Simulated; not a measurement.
# Cs2Tb2Zn2P6, LDA: a self-consistent calculation at fixed positions

Program: an electronic-structure code (development build), plane waves with its own PAW datasets. The cell is a known structure type with other elements put in, at an estimated volume. It was generated, and needn't be a real material.

## Input

Lengths are in Å, energies in eV and positions fractional. Keys for the starting density, mixing and convergence are left out.

```yaml
crystal:
  lattice:
    - [4.013781, 0.0, 0.0]
    - [2.00689, -7.441354, 0.0]
    - [0.0, 0.0, -10.665092]
  atoms:
    - { symbol: Cs, position: [0.74268, 0.51464, 0.75] }
    - { symbol: Cs, position: [0.25732, 0.48536, 0.25] }
    - { symbol: Tb, position: [0.0, 0.0, 0.0] }
    - { symbol: Tb, position: [0.0, 0.0, 0.5] }
    - { symbol: Zn, position: [0.45997, 0.08006, 0.75] }
    - { symbol: Zn, position: [0.54003, 0.91994, 0.25] }
    - { symbol: P, position: [0.37414, 0.25172, 0.9369] }
    - { symbol: P, position: [0.62586, 0.74828, 0.4369] }
    - { symbol: P, position: [0.62586, 0.74828, 0.0631] }
    - { symbol: P, position: [0.37414, 0.25172, 0.5631] }
    - { symbol: P, position: [0.0589, 0.8822, 0.75] }
    - { symbol: P, position: [0.9411, 0.1178, 0.25] }
kpoints:
  mp_grid: { grid: [5, 3, 2], shift: [0.0, 0.0, 0.0] }
magnetization:
  spin_polarized: false
scf:
  occupations: { method: fermi_dirac }
  lower_state_search: "off"
hamiltonian:
  pseudopotentials: { kind: paw }
  xc: lda
basis:
  ecutwfc: 420
```

## Result

- Free energy: -41320.4562 eV per cell, -3443.3713 eV per atom (its zero depends on the PAW datasets)
- Energy extrapolated to zero smearing: -41319.7226 eV per cell
- Valence electrons: 110
- k-points at the start of the run: 16
- Spin: not polarised

Electrons near each atom are the smooth valence density's integral over a sphere (radii in Å: Cs 1.40, Tb 1.40, Zn 1.40, P 1.39). The spheres may overlap, only waves up to 11 Å⁻¹ are summed, and the values aren't ionic charges.

| Atom | Electrons |
|---|---|
| Cs 1 | 6.69 |
| Cs 2 | 6.69 |
| Tb 3 | 16.92 |
| Tb 4 | 16.92 |
| Zn 5 | 11.46 |
| Zn 6 | 11.46 |
| P 7 | 4.26 |
| P 8 | 4.26 |
| P 9 | 4.26 |
| P 10 | 4.26 |
| P 11 | 4.34 |
| P 12 | 4.34 |

Long-wave Fourier components of the smooth valence density, as its integral over the cell times exp(-iG·r), in electrons:

| h k l | d, Å | Re | Im |
|---|---|---|---|
| 0 1 0 | 7.441 | 45.5 | 0.00 |
| 0 1 1 | 6.103 | 10.0 | 0.00 |
| 0 1 -1 | 6.103 | -10.0 | 0.00 |
| 0 0 2 | 5.332 | 1.35 | 0.00 |
| 0 1 2 | 4.335 | 17.2 | 0.00 |
| 0 1 -2 | 4.335 | 17.2 | 0.00 |
| 1 0 0 | 3.875 | 6.02 | 0.00 |
| 1 1 0 | 3.875 | 6.02 | 0.00 |
| 0 2 0 | 3.721 | 35.3 | 0.00 |
| 1 0 1 | 3.642 | 0.86 | 0.00 |
| 1 0 -1 | 3.642 | -0.86 | 0.00 |
| 1 1 1 | 3.642 | -0.86 | 0.00 |
| 1 1 -1 | 3.642 | 0.86 | 0.00 |
| 0 2 1 | 3.513 | 12.0 | 0.00 |

This state isn't known to be the ground state.
